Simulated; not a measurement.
# TmCd3, PBE: a self-consistent calculation at fixed positions

Program: an electronic-structure code (development build), plane waves with its own PAW datasets. The cell is a known structure type with other elements put in, at an estimated volume. It was generated, and needn't be a real material.

## Input

Lengths are in Å, energies in eV and positions fractional. Keys for the starting density, mixing and convergence are left out.

```yaml
crystal:
  lattice:
    - [4.373758, 0.0, 0.0]
    - [0.0, 4.373758, 0.0]
    - [0.0, 0.0, 4.373758]
  atoms:
    - { symbol: Tm, position: [0.0, 0.0, 0.0] }
    - { symbol: Cd, position: [0.0, 0.5, 0.5] }
    - { symbol: Cd, position: [0.5, 0.0, 0.5] }
    - { symbol: Cd, position: [0.5, 0.5, 0.0] }
kpoints:
  mp_grid: { grid: [4, 4, 4], shift: [0.5, 0.5, 0.5] }
magnetization:
  spin_polarized: false
scf:
  occupations: { method: fermi_dirac }
  lower_state_search: "off"
hamiltonian:
  pseudopotentials: { kind: paw }
  xc: pbe
basis:
  ecutwfc: 420
```

## Result

- Free energy: -37675.2682 eV per cell, -9418.8171 eV per atom (its zero depends on the PAW datasets)
- Energy extrapolated to zero smearing: -37675.0547 eV per cell
- Valence electrons: 83
- k-points at the start of the run: 4
- Spin: not polarised

Electrons near each atom are the smooth valence density's integral over a sphere (radii in Å: Tm 1.40, Cd 1.40). The spheres may overlap, only waves up to 11 Å⁻¹ are summed, and the values aren't ionic charges.

| Atom | Electrons |
|---|---|
| Tm 1 | 20.95 |
| Cd 2 | 18.87 |
| Cd 3 | 18.87 |
| Cd 4 | 18.87 |

Long-wave Fourier components of the smooth valence density, as the integral over the cell of the density times exp(-iG·r), in electrons:

| h k l | d, Å | Re | Im |
|---|---|---|---|
| 0 0 1 | 4.374 | 2.41 | 0.00 |
| 0 1 0 | 4.374 | 2.41 | 0.00 |
| 1 0 0 | 4.374 | 2.41 | 0.00 |
| 0 1 1 | 3.093 | 2.28 | 0.00 |
| 0 1 -1 | 3.093 | 2.28 | 0.00 |
| 1 0 1 | 3.093 | 2.28 | 0.00 |
| 1 0 -1 | 3.093 | 2.28 | 0.00 |
| 1 1 0 | 3.093 | 2.28 | 0.00 |
| 1 -1 0 | 3.093 | 2.28 | 0.00 |
| 1 1 1 | 2.525 | 49.4 | 0.00 |
| 1 1 -1 | 2.525 | 49.4 | 0.00 |
| 1 -1 1 | 2.525 | 49.4 | 0.00 |
| 1 -1 -1 | 2.525 | 49.4 | 0.00 |
| 0 0 2 | 2.187 | 43.3 | 0.00 |

This state isn't known to be the ground state. Spin polarisation was switched off, and a magnetic state may lie much lower.
